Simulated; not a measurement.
# Nd2Pd2P2, PBE: a self-consistent calculation at fixed positions

Program: an electronic-structure code (development build), plane waves with its own PAW datasets. The cell matches entry 8103183 of the Crystallography Open Database, at 1.040 times its volume per atom.

## Input

Lengths are in Å, energies in eV and positions fractional. Keys for the starting density, mixing and convergence are left out.

```yaml
crystal:
  lattice:
    - [2.13096, 3.690927, 0.0]
    - [-2.13096, 3.690927, 0.0]
    - [0.0, 0.0, 7.754747]
  atoms:
    - { symbol: Nd, position: [0.0, 0.0, 0.5] }
    - { symbol: Nd, position: [0.0, 0.0, 0.0] }
    - { symbol: Pd, position: [0.6667, 0.6666, 0.75] }
    - { symbol: Pd, position: [0.3334, 0.3333, 0.25] }
    - { symbol: P, position: [0.3333, 0.3334, 0.75] }
    - { symbol: P, position: [0.6666, 0.6667, 0.25] }
kpoints:
  mp_grid: { grid: [5, 5, 3], shift: [0.0, 0.0, 0.0] }
magnetization:
  spin_polarized: false
scf:
  occupations: { method: fermi_dirac }
  lower_state_search: "off"
hamiltonian:
  pseudopotentials: { kind: paw }
  xc: pbe
basis:
  ecutwfc: 420
```

## Result

- Free energy: -30123.3007 eV per cell, -5020.5501 eV per atom (its zero depends on the PAW datasets)
- Energy extrapolated to zero smearing: -30122.6773 eV per cell
- Valence electrons: 74
- k-points at the start of the run: 18
- Spin: not polarised

Electrons near each atom are the smooth valence density's integral over a sphere (radii in Å: Nd 1.40, Pd 1.40, P 1.39). The spheres may overlap, only waves up to 11 Å⁻¹ are summed, and the values aren't ionic charges.

| Atom | Electrons |
|---|---|
| Nd 1 | 11.51 |
| Nd 2 | 11.51 |
| Pd 3 | 17.48 |
| Pd 4 | 17.48 |
| P 5 | 4.68 |
| P 6 | 4.68 |

Long-wave Fourier components of the smooth valence density, as its integral over the cell times exp(-iG·r), in electrons:

| h k l | d, Å | Re | Im |
|---|---|---|---|
| 0 0 2 | 3.877 | -15.8 | 0.00 |
| 0 1 0 | 3.691 | 0.35 | 0.00 |
| 1 0 0 | 3.691 | 0.35 | 0.00 |
| 1 1 0 | 3.691 | 0.35 | 0.00 |
| 0 1 1 | 3.333 | -18.0 | -0.01 |
| 0 1 -1 | 3.333 | 18.0 | 0.01 |
| 1 0 1 | 3.333 | -18.0 | 0.01 |
| 1 0 -1 | 3.333 | 18.0 | -0.01 |
| 1 1 1 | 3.333 | 18.0 | 0.00 |
| 1 1 -1 | 3.333 | -18.0 | 0.00 |
| 0 1 2 | 2.673 | 23.0 | 0.00 |
| 0 1 -2 | 2.673 | 23.0 | 0.00 |
| 1 0 2 | 2.673 | 23.0 | 0.00 |
| 1 0 -2 | 2.673 | 23.0 | 0.00 |

This state isn't known to be the ground state.
